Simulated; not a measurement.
# Ni2Si2Yb, PBE: a self-consistent calculation at fixed positions

Program: an electronic-structure code (development build), plane waves with its own PAW datasets. The cell is strained, with displaced atoms. It was generated, and needn't be a real material.

## Input

Lengths are in Å, energies in eV and positions fractional. Keys for the starting density, mixing and convergence are left out.

```yaml
crystal:
  lattice:
    - [0.014922, 3.868801, -0.004122]
    - [3.881786, 0.014922, -0.000886]
    - [1.949434, 1.946889, -4.724471]
  atoms:
    - { symbol: Ni, position: [0.748075, 0.255488, 0.48614] }
    - { symbol: Ni, position: [0.221266, 0.743401, 0.506755] }
    - { symbol: Si, position: [0.364708, 0.386453, 0.262681] }
    - { symbol: Si, position: [0.638811, 0.597761, 0.746991] }
    - { symbol: Yb, position: [0.988936, 0.968291, 0.00832] }
kpoints:
  mp_grid: { grid: [5, 5, 4], shift: [0.0, 0.5, 0.0] }
magnetization:
  spin_polarized: false
scf:
  occupations: { method: fermi_dirac }
  lower_state_search: "off"
hamiltonian:
  pseudopotentials: { kind: paw }
  xc: pbe
basis:
  ecutwfc: 420
```

## Result

- Free energy: -26749.4534 eV per cell, -5349.8907 eV per atom (its zero depends on the PAW datasets)
- Energy extrapolated to zero smearing: -26749.3645 eV per cell
- Valence electrons: 68
- k-points at the start of the run: 51
- Spin: not polarised

Electrons near each atom are the smooth valence density's integral over a sphere (radii in Å: Ni 1.38, Si 1.40, Yb 1.40). The spheres may overlap, only waves up to 11 Å⁻¹ are summed, and the values aren't ionic charges.

| Atom | Electrons |
|---|---|
| Ni 1 | 18.23 |
| Ni 2 | 18.24 |
| Si 3 | 4.00 |
| Si 4 | 3.91 |
| Yb 5 | 22.16 |

Long-wave Fourier components of the smooth valence density, as its integral over the cell times exp(-iG·r), in electrons:

| h k l | d, Å | Re | Im |
|---|---|---|---|
| 0 0 1 | 4.722 | -11.9 | -1.77 |
| 0 1 1 | 3.591 | 15.2 | 2.61 |
| 0 1 0 | 3.590 | 13.9 | 3.46 |
| 1 0 1 | 3.583 | 15.1 | 0.35 |
| 1 0 0 | 3.577 | 18.3 | 1.52 |
| 1 1 1 | 2.751 | -9.06 | 0.14 |
| 1 -1 0 | 2.730 | -8.97 | -4.53 |
| 0 1 2 | 2.446 | 17.2 | 1.45 |
| 0 1 -1 | 2.445 | 16.9 | 3.55 |
| 1 0 2 | 2.444 | 13.9 | -0.72 |
| 1 0 -1 | 2.439 | 11.3 | 1.46 |
| 1 1 2 | 2.379 | 37.2 | 5.72 |
| 1 1 0 | 2.375 | 36.9 | 6.06 |
| 1 -1 1 | 2.364 | 37.3 | 0.23 |

This state isn't known to be the ground state.
